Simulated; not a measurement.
# BaGeAg2S4Se, r2SCAN: a self-consistent calculation at fixed positions

Program: an electronic-structure code (development build), plane waves with its own PAW datasets. The cell is a crystal's, with a point defect. It was generated, and needn't be a real material.

## Input

Lengths are in Å, energies in eV and positions fractional. Keys for the starting density, mixing and convergence are left out.

```yaml
crystal:
  lattice:
    - [-3.512159, 4.145028, 3.460667]
    - [3.700416, -4.249078, 3.779645]
    - [3.601832, 4.327814, -3.58389]
  atoms:
    - { symbol: Ba, position: [0.957075, 0.996258, 0.97041] }
    - { symbol: Ge, position: [0.497602, 0.972291, 0.510641] }
    - { symbol: Ag, position: [0.21724, 0.492136, 0.726357] }
    - { symbol: Ag, position: [0.762446, 0.501618, 0.309749] }
    - { symbol: S, position: [0.592264, 0.455445, 0.565134] }
    - { symbol: S, position: [0.843725, 0.009842, 0.419594] }
    - { symbol: S, position: [0.453492, 0.988104, 0.83567] }
    - { symbol: S, position: [0.133232, 0.596014, 0.159281] }
    - { symbol: Se, position: [0.425124, 0.325442, 0.859154] }
kpoints:
  mp_grid: { grid: [4, 4, 3], shift: [0.5, 0.0, 0.5] }
magnetization:
  spin_polarized: false
scf:
  occupations: { method: fermi_dirac }
  lower_state_search: "off"
hamiltonian:
  pseudopotentials: { kind: paw }
  xc: r2scan
basis:
  ecutwfc: 500
```

## Result

- Free energy: -34579.2028 eV per cell, -3842.1336 eV per atom (its zero depends on the PAW datasets)
- Energy extrapolated to zero smearing: -34579.1323 eV per cell
- Valence electrons: 102
- k-points at the start of the run: 24
- Spin: not polarised

Electrons near each atom are the smooth valence density's integral over a sphere (radii in Å: Ba 1.40, Ge 1.40, Ag 1.40, S 1.32, Se 1.40). The spheres may overlap, only waves up to 11 Å⁻¹ are summed, and the values aren't ionic charges.

| Atom | Electrons |
|---|---|
| Ba 1 | 7.32 |
| Ge 2 | 12.87 |
| Ag 3 | 18.00 |
| Ag 4 | 18.08 |
| S 5 | 5.35 |
| S 6 | 5.24 |
| S 7 | 5.42 |
| S 8 | 5.20 |
| Se 9 | 15.19 |

Long-wave Fourier components of the smooth valence density, as its integral over the cell times exp(-iG·r), in electrons:

| h k l | d, Å | Re | Im |
|---|---|---|---|
| 0 0 1 | 5.589 | -8.63 | 13.5 |
| 0 1 -1 | 5.581 | -13.3 | -6.08 |
| 1 -1 0 | 5.466 | -1.33 | -4.24 |
| 1 0 0 | 5.420 | -16.0 | -2.70 |
| 0 1 0 | 5.277 | -19.9 | -9.36 |
| 1 0 -1 | 5.003 | -24.4 | 2.17 |
| 1 -1 1 | 4.234 | -3.71 | 5.03 |
| 1 -1 -1 | 3.647 | 32.6 | -8.57 |
| 1 1 -1 | 3.615 | 39.2 | 18.1 |
| 1 -2 1 | 3.311 | 31.9 | -6.56 |
| 1 0 1 | 3.294 | 35.7 | -22.5 |
| 0 1 -2 | 3.291 | 25.5 | 3.50 |
| 2 -1 0 | 3.176 | 26.7 | 14.2 |
| 0 1 1 | 3.105 | 7.23 | -7.35 |

This state isn't known to be the ground state.
